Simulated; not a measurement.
# CmAs, a composed functional: a self-consistent calculation at fixed positions

Program: an electronic-structure code (development build), plane waves with its own PAW datasets. The cell matches entry 1008976 of the Crystallography Open Database, at 1.000 times its volume per atom.

## Input

Lengths are in Å, energies in eV and positions fractional. Keys for the starting density, mixing and convergence are left out.

```yaml
crystal:
  lattice:
    - [0.0, 2.949972, 2.949972]
    - [2.949972, 0.0, 2.949972]
    - [2.949972, 2.949972, 0.0]
  atoms:
    - { symbol: Cm, position: [0.5, 0.5, 0.5] }
    - { symbol: As, position: [0.0, 0.0, 0.0] }
kpoints:
  mp_grid: { grid: [5, 5, 5], shift: [0.0, 0.0, 0.0] }
magnetization:
  spin_polarized: false
scf:
  occupations: { method: methfessel_paxton, width: 0.013 }
hamiltonian:
  pseudopotentials: { kind: paw }
  xc: { exchange: r2scan, correlation: pbesol }
basis:
  ecutwfc: 500
```

## Result

- Free energy: -21084.4702 eV per cell, -10542.2351 eV per atom (its zero depends on the PAW datasets)
- Energy extrapolated to zero smearing: -21084.4701 eV per cell
- Valence electrons: 33
- k-points at the start of the run: 63 (the crystal's symmetry wasn't imposed)
- Spin: not polarised

Electrons near each atom are the smooth valence density's integral over a sphere (radii in Å: Cm 1.40, As 1.40). The spheres may overlap, only waves up to 11 Å⁻¹ are summed, and the values aren't ionic charges.

| Atom | Electrons |
|---|---|
| Cm 1 | 15.43 |
| As 2 | 14.30 |

Long-wave Fourier components of the smooth valence density, as its integral over the cell times exp(-iG·r), in electrons:

| h k l | d, Å | Re | Im |
|---|---|---|---|
| 0 0 1 | 3.406 | 0.19 | 0.00 |
| 0 1 0 | 3.406 | 0.19 | 0.00 |
| 1 0 0 | 3.406 | 0.14 | 0.00 |
| 1 1 1 | 3.406 | 0.19 | 0.00 |
| 0 1 1 | 2.950 | 19.5 | 0.00 |
| 1 0 1 | 2.950 | 19.5 | 0.00 |
| 1 1 0 | 2.950 | 19.5 | 0.00 |
| 1 2 1 | 2.086 | 13.4 | 0.00 |
| 2 1 1 | 2.086 | 13.4 | 0.00 |
| 0 1 -1 | 2.086 | 13.4 | 0.00 |
| 1 0 -1 | 2.086 | 13.4 | 0.00 |
| 1 1 2 | 2.086 | 13.4 | 0.00 |
| 1 -1 0 | 2.086 | 13.4 | 0.00 |
| 1 1 -1 | 1.779 | 1.87 | 0.00 |

This state isn't known to be the ground state.
